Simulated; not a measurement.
# Ba2YO6Re, HSE06: a self-consistent calculation at fixed positions

Program: an electronic-structure code (development build), plane waves with its own PAW datasets. The cell matches entry 1525765 of the Crystallography Open Database, at 0.987 times its volume per atom.

## Input

Lengths are in Å, energies in eV and positions fractional. Keys for the starting density, mixing and convergence are left out.

```yaml
crystal:
  lattice:
    - [0.0, 4.118515, 4.118515]
    - [4.118515, 0.0, 4.118515]
    - [4.118515, 4.118515, 0.0]
  atoms:
    - { symbol: Ba, position: [0.25, 0.25, 0.25] }
    - { symbol: Ba, position: [0.75, 0.75, 0.75] }
    - { symbol: "Y", position: [0.5, 0.5, 0.5] }
    - { symbol: O, position: [0.75, 0.25, 0.25] }
    - { symbol: O, position: [0.25, 0.75, 0.25] }
    - { symbol: O, position: [0.25, 0.75, 0.75] }
    - { symbol: O, position: [0.75, 0.25, 0.75] }
    - { symbol: O, position: [0.25, 0.25, 0.75] }
    - { symbol: O, position: [0.75, 0.75, 0.25] }
    - { symbol: Re, position: [0.0, 0.0, 0.0] }
kpoints:
  mp_grid: { grid: [2, 2, 2], shift: [0, 0, 0] }
magnetization:
  spin_polarized: false
scf:
  occupations: { method: fermi_dirac }
hamiltonian:
  pseudopotentials: { kind: paw }
  xc: hse06
basis:
  ecutwfc: 420
```

## Result

The hybrid ran on the mesh above. Its free energy and density were then corrected to a 4×4×4 mesh, by adding the change that a PBE run showed between the two meshes.

- Free energy: -30041.2820 eV per cell, -3004.1282 eV per atom (its zero depends on the PAW datasets)
- Valence electrons: 82
- k-points at the start of the run: 3
- Spin: not polarised

Electrons near each atom are the smooth valence density's integral over a sphere (radii in Å: Ba 1.40, Y 1.40, O 0.95, Re 1.40). The spheres may overlap, only waves up to 11 Å⁻¹ are summed, and the values aren't ionic charges.

| Atom | Electrons |
|---|---|
| Ba 1 | 7.38 |
| Ba 2 | 7.38 |
| Y 3 | 9.89 |
| O 4 | 5.75 |
| O 5 | 5.75 |
| O 6 | 5.75 |
| O 7 | 5.75 |
| O 8 | 5.75 |
| O 9 | 5.75 |
| Re 10 | 13.72 |

Long-wave Fourier components of the smooth valence density, as its integral over the cell times exp(-iG·r), in electrons:

| h k l | d, Å | Re | Im |
|---|---|---|---|
| 0 0 1 | 4.756 | 3.39 | 0.00 |
| 0 1 0 | 4.756 | 3.39 | 0.00 |
| 1 0 0 | 4.756 | 3.39 | 0.00 |
| 1 1 1 | 4.756 | 3.39 | 0.00 |
| 0 1 1 | 4.119 | 17.2 | 0.00 |
| 1 0 1 | 4.119 | 17.2 | 0.00 |
| 1 1 0 | 4.119 | 17.2 | 0.00 |
| 1 2 1 | 2.912 | 10.5 | 0.00 |
| 2 1 1 | 2.912 | 10.5 | 0.00 |
| 0 1 -1 | 2.912 | 10.5 | 0.00 |
| 1 0 -1 | 2.912 | 10.5 | 0.00 |
| 1 1 2 | 2.912 | 10.5 | 0.00 |
| 1 -1 0 | 2.912 | 10.5 | 0.00 |
| 0 1 2 | 2.484 | 2.18 | 0.00 |

This state isn't known to be the ground state.
